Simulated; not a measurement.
# Ag2Sb2Li4, r2SCAN: a self-consistent calculation at fixed positions

Program: an electronic-structure code (development build), plane waves with its own PAW datasets. The cell is a known structure type with other elements put in, at an estimated volume, with no exact symmetry. It was generated, and needn't be a real material.

## Input

Lengths are in Å, energies in eV and positions fractional. Keys for the starting density, mixing and convergence are left out.

```yaml
crystal:
  lattice:
    - [-3.28438747, 6.67032813, 3.47552946]
    - [3.31603995, 0.04568563, 3.41581169]
    - [3.40787151, 3.41997955, -0.04614592]
  atoms:
    - { symbol: Ag, position: [0.432753, 0.180934, 0.628819] }
    - { symbol: Ag, position: [0.89626, 0.72212, 0.749781] }
    - { symbol: Sb, position: [0.974276, 0.948346, 0.02415] }
    - { symbol: Sb, position: [0.47627, 0.441033, 0.992709] }
    - { symbol: Li, position: [0.114163, 0.412843, 0.283426] }
    - { symbol: Li, position: [0.660322, 0.931517, 0.221777] }
    - { symbol: Li, position: [0.265543, 0.69832, 0.606871] }
    - { symbol: Li, position: [0.731003, 0.235813, 0.4671] }
kpoints:
  mp_grid: { grid: [3, 5, 5], shift: [0.5, 0.0, 0.0] }
magnetization:
  spin_polarized: false
scf:
  occupations: { method: fermi_dirac }
  lower_state_search: "off"
hamiltonian:
  pseudopotentials: { kind: paw }
  xc: r2scan
basis:
  ecutwfc: 500
```

## Result

- Free energy: -29028.4544 eV per cell, -3628.5568 eV per atom (its zero depends on the PAW datasets)
- Energy extrapolated to zero smearing: -29028.4517 eV per cell
- Valence electrons: 80
- k-points at the start of the run: 38
- Spin: not polarised

Electrons near each atom are the smooth valence density's integral over a sphere (radii in Å: Ag 1.40, Sb 1.40, Li 1.40). The spheres may overlap, only waves up to 11 Å⁻¹ are summed, and the values aren't ionic charges.

| Atom | Electrons |
|---|---|
| Ag 1 | 18.18 |
| Ag 2 | 18.26 |
| Sb 3 | 13.41 |
| Sb 4 | 13.24 |
| Li 5 | 2.64 |
| Li 6 | 2.80 |
| Li 7 | 2.57 |
| Li 8 | 2.73 |

Long-wave Fourier components of the smooth valence density, as the integral over the cell of the density times exp(-iG·r), in electrons:

| h k l | d, Å | Re | Im |
|---|---|---|---|
| 1 0 0 | 7.789 | -2.08 | 4.18 |
| 1 0 1 | 4.115 | 7.13 | 3.88 |
| 0 1 0 | 4.110 | 3.57 | 0.34 |
| 0 1 1 | 4.065 | -9.32 | 9.13 |
| 0 0 1 | 3.993 | 7.75 | 21.3 |
| 1 1 1 | 3.922 | 7.92 | -12.3 |
| 2 0 0 | 3.894 | 29.5 | 27.7 |
| 1 -1 0 | 3.849 | 22.7 | -26.9 |
| 1 1 0 | 3.453 | -2.96 | 30.4 |
| 2 0 1 | 3.365 | -8.86 | 8.10 |
| 1 -1 -1 | 3.352 | -2.54 | -0.13 |
| 1 0 -1 | 3.172 | 9.93 | 4.50 |
| 2 1 1 | 3.124 | -4.16 | -2.46 |
| 2 -1 0 | 3.032 | 6.96 | 7.14 |

This state isn't known to be the ground state.
